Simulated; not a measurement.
# F6NaBiCs2, PBE: a self-consistent calculation at fixed positions

Program: an electronic-structure code (development build), plane waves with its own PAW datasets. The cell is strained, with displaced atoms. It was generated, and needn't be a real material.

## Input

Lengths are in Å, energies in eV and positions fractional. Keys for the starting density, mixing and convergence are left out.

```yaml
crystal:
  lattice:
    - [0.007636, 4.599775, 4.643245]
    - [4.656141, 0.004155, 4.646725]
    - [4.637104, 4.584219, 0.023191]
  atoms:
    - { symbol: F, position: [0.752026, 0.196309, 0.300249] }
    - { symbol: F, position: [0.26722, 0.763956, 0.255796] }
    - { symbol: F, position: [0.182355, 0.805685, 0.772111] }
    - { symbol: F, position: [0.752923, 0.281889, 0.769058] }
    - { symbol: F, position: [0.251346, 0.228935, 0.752725] }
    - { symbol: F, position: [0.799594, 0.746898, 0.260376] }
    - { symbol: Na, position: [0.493447, 0.491627, 0.525292] }
    - { symbol: Bi, position: [0.02766, 0.980512, 0.015629] }
    - { symbol: Cs, position: [0.221531, 0.289154, 0.248422] }
    - { symbol: Cs, position: [0.725957, 0.758939, 0.785611] }
kpoints:
  mp_grid: { grid: [4, 4, 4], shift: [0.0, 0.5, 0.5] }
magnetization:
  spin_polarized: false
scf:
  occupations: { method: fermi_dirac }
  lower_state_search: "off"
hamiltonian:
  pseudopotentials: { kind: paw }
  xc: pbe
basis:
  ecutwfc: 420
```

## Result

- Free energy: -30083.6275 eV per cell, -3008.3628 eV per atom (its zero depends on the PAW datasets)
- Energy extrapolated to zero smearing: -30083.6275 eV per cell
- Valence electrons: 84
- k-points at the start of the run: 32
- Spin: not polarised

Electrons near each atom are the smooth valence density's integral over a sphere (radii in Å: F 0.96, Na 1.40, Bi 1.40, Cs 1.40). The spheres may overlap, only waves up to 11 Å⁻¹ are summed, and the values aren't ionic charges.

| Atom | Electrons |
|---|---|
| F 1 | 6.68 |
| F 2 | 6.70 |
| F 3 | 6.76 |
| F 4 | 6.67 |
| F 5 | 6.71 |
| F 6 | 6.71 |
| Na 7 | 8.28 |
| Bi 8 | 12.89 |
| Cs 9 | 6.70 |
| Cs 10 | 6.70 |

Long-wave Fourier components of the smooth valence density, as its integral over the cell times exp(-iG·r), in electrons:

| h k l | d, Å | Re | Im |
|---|---|---|---|
| 1 1 1 | 5.350 | 7.37 | -1.86 |
| 0 1 0 | 5.344 | 6.99 | 1.15 |
| 1 0 0 | 5.339 | 7.91 | -1.85 |
| 0 0 1 | 5.315 | 4.22 | 0.15 |
| 0 1 1 | 4.643 | 21.2 | 2.71 |
| 1 1 0 | 4.633 | 20.2 | 0.95 |
| 1 0 1 | 4.590 | 19.2 | -5.40 |
| 1 2 1 | 3.289 | 11.0 | -6.00 |
| 1 0 -1 | 3.270 | 11.7 | -0.66 |
| 1 -1 0 | 3.268 | 11.8 | -6.06 |
| 2 1 1 | 3.268 | 12.0 | 6.63 |
| 1 1 2 | 3.260 | 10.8 | 0.15 |
| 0 1 -1 | 3.254 | 9.04 | 4.74 |
| 0 2 1 | 2.801 | -4.82 | 3.41 |

This state isn't known to be the ground state.
